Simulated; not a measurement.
# I4La4, r2SCAN: a self-consistent calculation at fixed positions

Program: an electronic-structure code (development build), plane waves with its own PAW datasets. The cell is strained, with displaced atoms. It was generated, and needn't be a real material.

## Input

Lengths are in Å, energies in eV and positions fractional. Keys for the starting density, mixing and convergence are left out.

```yaml
crystal:
  lattice:
    - [5.894232, 3.496763, 0.040546]
    - [-1.914225, 3.409261, -0.011469]
    - [3.968512, 0.048131, 10.012398]
  atoms:
    - { symbol: I, position: [0.052215, 0.626336, 0.25067] }
    - { symbol: I, position: [0.543001, 0.123931, 0.249924] }
    - { symbol: I, position: [0.460988, 0.88473, 0.749047] }
    - { symbol: I, position: [0.949871, 0.382212, 0.753197] }
    - { symbol: La, position: [0.001205, 0.995651, 0.002449] }
    - { symbol: La, position: [0.496984, 0.49369, 0.002046] }
    - { symbol: La, position: [0.248405, 0.748148, 0.503002] }
    - { symbol: La, position: [0.749625, 0.249355, 0.501787] }
kpoints:
  mp_grid: { grid: [3, 5, 2], shift: [0.5, 0.0, 0.5] }
magnetization:
  spin_polarized: false
scf:
  occupations: { method: gaussian, width: 0.0437 }
  lower_state_search: "off"
hamiltonian:
  pseudopotentials: { kind: paw }
  xc: r2scan
basis:
  ecutwfc: 500
```

## Result

- Free energy: -55180.8156 eV per cell, -6897.6020 eV per atom (its zero depends on the PAW datasets)
- Energy extrapolated to zero smearing: -55180.8153 eV per cell
- Valence electrons: 112
- k-points at the start of the run: 15
- Spin: not polarised

Electrons near each atom are the smooth valence density's integral over a sphere (radii in Å: I 1.40, La 1.40). The spheres may overlap, only waves up to 11 Å⁻¹ are summed, and the values aren't ionic charges.

| Atom | Electrons |
|---|---|
| I 1 | 15.19 |
| I 2 | 15.18 |
| I 3 | 15.18 |
| I 4 | 15.18 |
| La 5 | 8.22 |
| La 6 | 8.23 |
| La 7 | 8.22 |
| La 8 | 8.22 |

Long-wave Fourier components of the smooth valence density, as its integral over the cell times exp(-iG·r), in electrons:

| h k l | d, Å | Re | Im |
|---|---|---|---|
| 0 0 1 | 9.986 | 0.17 | 0.01 |
| 1 0 1 | 6.504 | -1.53 | -0.15 |
| 1 0 0 | 6.457 | -0.48 | -0.05 |
| 0 0 2 | 4.993 | -25.7 | -0.38 |
| 1 0 2 | 4.803 | 0.28 | 0.41 |
| 1 0 -1 | 4.747 | 1.82 | -0.03 |
| 0 1 -1 | 3.840 | -0.39 | -0.31 |
| 0 1 0 | 3.832 | 0.21 | -0.09 |
| 1 0 3 | 3.469 | 0.74 | -0.45 |
| 1 0 -2 | 3.433 | 0.67 | -0.91 |
| 1 1 0 | 3.430 | -3.20 | 1.34 |
| 2 0 1 | 3.426 | -5.38 | 0.53 |
| 0 1 -2 | 3.380 | -0.67 | 0.48 |
| 0 1 1 | 3.362 | 0.07 | -0.31 |

This state isn't known to be the ground state.
